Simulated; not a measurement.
# O4Sr2Ru, PBE +U: a self-consistent calculation at fixed positions

Program: an electronic-structure code (development build), plane waves with its own PAW datasets. The cell is strained, with displaced atoms. It was generated, and needn't be a real material.

## Input

Lengths are in Å, energies in eV and positions fractional. Keys for the starting density, mixing and convergence are left out.

```yaml
crystal:
  lattice:
    - [-0.06654, 3.99125, 0.04602]
    - [4.138139, -0.06654, -0.059423]
    - [2.133245, 1.886888, -6.339742]
  atoms:
    - { symbol: O, position: [0.981332, 0.495746, 0.985492] }
    - { symbol: O, position: [0.485811, 0.013693, 0.002856] }
    - { symbol: Sr, position: [0.361426, 0.327667, 0.307454] }
    - { symbol: Sr, position: [0.622457, 0.615148, 0.730267] }
    - { symbol: Ru, position: [0.996546, 0.013259, 0.989985], spin: 2.0 }
    - { symbol: O, position: [0.16673, 0.161536, 0.677224] }
    - { symbol: O, position: [0.825433, 0.826448, 0.334906] }
kpoints:
  mp_grid: { grid: [5, 5, 3], shift: [0.0, 0.0, 0.5] }
magnetization:
  spin_polarized: true
scf:
  occupations: { method: fermi_dirac, width: 0.016 }
hamiltonian:
  pseudopotentials: { kind: paw }
  xc: pbe
  hubbard:
    sites: [{ species: Ru, l: d, u_eff: 3.26 }]
    projectors: all-electron-ortho-atomic
basis:
  ecutwfc: 420
```

## Result

- Free energy: -15238.3403 eV per cell, -2176.9058 eV per atom (its zero depends on the PAW datasets)
- Energy extrapolated to zero smearing: -15238.3400 eV per cell
- Valence electrons: 60
- k-points at the start of the run: 38
- Spin: collinear
- Total spin moment of the cell: about 2.1 μB

Electrons near each atom are the smooth valence density's integral over a sphere (radii in Å: O 0.95, Sr 1.40, Ru 1.40). The spheres may overlap, only waves up to 11 Å⁻¹ are summed, and the values aren't ionic charges. The spin moments are the program's own, from other spheres that don't overlap.

| Atom | Electrons | Spin moment, μB |
|---|---|---|
| O 1 | 5.68 | 0.09 |
| O 2 | 5.71 | 0.16 |
| Sr 3 | 8.04 | 0.00 |
| Sr 4 | 8.09 | 0.00 |
| Ru 5 | 15.40 | 1.14 |
| O 6 | 5.64 | 0.11 |
| O 7 | 5.56 | 0.07 |

Eigenvalues of the Hubbard occupation matrices (spin up; spin down):

- Ru 5 4d: 0.44 0.47 0.99 0.99 0.99; 0.31 0.36 0.42 0.45 0.90

Long-wave Fourier components of the smooth valence density, as its integral over the cell times exp(-iG·r), in electrons:

| h k l | d, Å | Re | Im |
|---|---|---|---|
| 0 0 1 | 6.330 | 16.0 | 1.93 |
| 0 1 1 | 3.965 | 9.52 | -1.91 |
| 0 1 0 | 3.897 | 9.07 | -2.63 |
| 1 0 0 | 3.829 | 8.11 | 0.13 |
| 1 0 1 | 3.780 | 10.2 | 1.97 |
| 0 0 2 | 3.165 | 5.36 | 4.41 |
| 0 1 2 | 2.998 | 8.86 | -1.24 |
| 1 0 -1 | 2.932 | 8.19 | 0.03 |
| 1 -1 0 | 2.918 | 18.3 | -1.49 |
| 0 1 -1 | 2.911 | 8.00 | 0.37 |
| 1 0 2 | 2.866 | 8.13 | 1.30 |
| 1 1 1 | 2.826 | 17.6 | 0.23 |
| 1 -1 -1 | 2.688 | -5.17 | -0.56 |
| 1 -1 1 | 2.613 | -6.08 | 0.81 |

This state isn't known to be the ground state.
